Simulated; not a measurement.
# VSe6RhGe2, a composed functional: a self-consistent calculation at fixed positions

Program: an electronic-structure code (development build), plane waves with its own PAW datasets. The cell is a known structure type with other elements put in, then strained and with its atoms displaced. It was generated, and needn't be a real material.

## Input

Lengths are in Å, energies in eV and positions fractional. Keys for the starting density, mixing and convergence are left out.

```yaml
crystal:
  lattice:
    - [6.152472, 0.011298, 0.011549]
    - [3.066417, -5.375172, 0.005768]
    - [1.948418, 0.003592, -6.504343]
  atoms:
    - { symbol: V, position: [0.349691, 0.292213, 0.997933] }
    - { symbol: Se, position: [0.399906, 0.635896, 0.748551] }
    - { symbol: Se, position: [0.972555, 0.631056, 0.232825] }
    - { symbol: Rh, position: [0.720808, 0.63936, 0.939957] }
    - { symbol: Se, position: [0.728691, 0.062082, 0.75893] }
    - { symbol: Se, position: [0.230647, 0.061942, 0.249451] }
    - { symbol: Ge, position: [0.064231, 0.000203, 0.852985] }
    - { symbol: Ge, position: [0.940606, 0.005365, 0.128471] }
    - { symbol: Se, position: [0.536076, 0.328329, 0.307524] }
    - { symbol: Se, position: [0.1423, 0.300646, 0.722727] }
kpoints:
  mp_grid: { grid: [4, 4, 3], shift: [0.0, 0.5, 0.0] }
magnetization:
  spin_polarized: false
scf:
  occupations: { method: fermi_dirac }
  lower_state_search: "off"
hamiltonian:
  pseudopotentials: { kind: paw }
  xc: { exchange: r2scan, correlation: pbesol }
basis:
  ecutwfc: 500
```

## Result

- Free energy: -50861.6180 eV per cell, -5086.1618 eV per atom (its zero depends on the PAW datasets)
- Energy extrapolated to zero smearing: -50861.4831 eV per cell
- Valence electrons: 154
- k-points at the start of the run: 24
- Spin: not polarised

Electrons near each atom are the smooth valence density's integral over a sphere (radii in Å: V 1.40, Se 1.40, Rh 1.40, Ge 1.40). The spheres may overlap, only waves up to 11 Å⁻¹ are summed, and the values aren't ionic charges.

| Atom | Electrons |
|---|---|
| V 1 | 12.40 |
| Se 2 | 15.22 |
| Se 3 | 15.15 |
| Rh 4 | 15.89 |
| Se 5 | 15.38 |
| Se 6 | 15.21 |
| Ge 7 | 14.70 |
| Ge 8 | 14.21 |
| Se 9 | 14.99 |
| Se 10 | 15.31 |

Long-wave Fourier components of the smooth valence density, as its integral over the cell times exp(-iG·r), in electrons:

| h k l | d, Å | Re | Im |
|---|---|---|---|
| 0 0 1 | 6.508 | 36.7 | 7.43 |
| 0 1 0 | 5.381 | 8.24 | -15.3 |
| 1 0 0 | 5.179 | 10.6 | -8.41 |
| 1 1 0 | 5.164 | 4.86 | 7.51 |
| 1 0 1 | 4.661 | 8.67 | -1.16 |
| 1 1 1 | 4.650 | 6.76 | 4.25 |
| 0 1 -1 | 4.147 | 9.54 | 6.49 |
| 0 1 1 | 4.147 | 3.97 | 5.81 |
| 1 0 -1 | 3.633 | 10.7 | 11.6 |
| 1 1 -1 | 3.628 | -10.6 | -9.14 |
| 0 0 2 | 3.254 | -50.7 | 10.0 |
| 1 0 2 | 3.131 | -14.8 | -0.87 |
| 1 1 2 | 3.128 | -5.05 | -0.45 |
| 1 -1 0 | 3.070 | 39.2 | -8.02 |

This state isn't known to be the ground state.
